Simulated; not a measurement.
# Gd4Cu8, PBE: a self-consistent calculation at fixed positions

Program: an electronic-structure code (development build), plane waves with its own PAW datasets. The cell is a known structure type with other elements put in, at an estimated volume. It was generated, and needn't be a real material.

## Input

Lengths are in Å, energies in eV and positions fractional. Keys for the starting density, mixing and convergence are left out.

```yaml
crystal:
  lattice:
    - [3.73861925, 7.47723849, 3.73861925]
    - [3.73861925, 0.0, 3.73861925]
    - [-3.73861925, 0.0, 3.73861925]
  atoms:
    - { symbol: Gd, position: [0.0, 0.0, 0.0], spin: 7.0 }
    - { symbol: Gd, position: [0.5, 0.0, 0.5], spin: -7.0 }
    - { symbol: Gd, position: [0.25, 0.25, 0.0], spin: 7.0 }
    - { symbol: Gd, position: [0.75, 0.25, 0.5], spin: -7.0 }
    - { symbol: Cu, position: [0.125, 0.625, 0.5], spin: 1.0 }
    - { symbol: Cu, position: [0.625, 0.625, 0.0], spin: -1.0 }
    - { symbol: Cu, position: [0.375, 0.625, 0.75], spin: 1.0 }
    - { symbol: Cu, position: [0.875, 0.625, 0.25], spin: -1.0 }
    - { symbol: Cu, position: [0.375, 0.625, 0.25], spin: 1.0 }
    - { symbol: Cu, position: [0.875, 0.625, 0.75], spin: -1.0 }
    - { symbol: Cu, position: [0.125, 0.125, 0.5], spin: 1.0 }
    - { symbol: Cu, position: [0.625, 0.125, 0.0], spin: -1.0 }
kpoints:
  mp_grid: { grid: [3, 4, 4], shift: [0.5, 0.0, 0.0] }
magnetization:
  spin_polarized: true
scf:
  occupations: { method: fermi_dirac }
hamiltonian:
  pseudopotentials: { kind: paw }
  xc: pbe
basis:
  ecutwfc: 420
```

## Result

- Free energy: -90332.1856 eV per cell, -7527.6821 eV per atom (its zero depends on the PAW datasets)
- Energy extrapolated to zero smearing: -90331.9998 eV per cell
- Valence electrons: 224
- k-points at the start of the run: 21
- Spin: collinear

Electrons near each atom are the smooth valence density's integral over a sphere (radii in Å: Gd 1.40, Cu 1.40). The spheres may overlap, only waves up to 11 Å⁻¹ are summed, and the values aren't ionic charges. The spin moments are the program's own, from other spheres that don't overlap.

| Atom | Electrons | Spin moment, μB |
|---|---|---|
| Gd 1 | 15.98 | 7.01 |
| Gd 2 | 15.98 | -7.01 |
| Gd 3 | 15.98 | 7.01 |
| Gd 4 | 15.98 | -7.01 |
| Cu 5 | 18.56 | 0.00 |
| Cu 6 | 18.56 | 0.00 |
| Cu 7 | 18.56 | 0.00 |
| Cu 8 | 18.56 | 0.00 |
| Cu 9 | 18.56 | 0.00 |
| Cu 10 | 18.56 | 0.00 |
| Cu 11 | 18.56 | 0.00 |
| Cu 12 | 18.56 | 0.00 |

Long-wave Fourier components of the smooth valence density, as its integral over the cell times exp(-iG·r), in electrons:

| h k l | d, Å | Re | Im |
|---|---|---|---|
| 1 0 1 | 4.317 | -20.2 | 20.2 |
| 0 1 0 | 4.317 | -20.2 | 20.2 |
| 1 0 -1 | 4.317 | -20.2 | 20.2 |
| 2 1 0 | 4.317 | -20.2 | -20.2 |
| 0 0 2 | 2.644 | 36.9 | 0.00 |
| 2 2 0 | 2.644 | 36.8 | 0.00 |
| 1 -1 1 | 2.644 | 36.8 | 0.00 |
| 1 -1 -1 | 2.644 | 36.8 | 0.00 |
| 3 1 1 | 2.644 | 36.8 | 0.00 |
| 3 1 -1 | 2.644 | 36.8 | 0.00 |
| 0 1 2 | 2.255 | 50.5 | -50.5 |
| 0 1 -2 | 2.255 | 50.5 | -50.5 |
| 1 2 1 | 2.255 | 50.5 | 50.5 |
| 1 2 -1 | 2.255 | 50.5 | 50.5 |

This state isn't known to be the ground state.
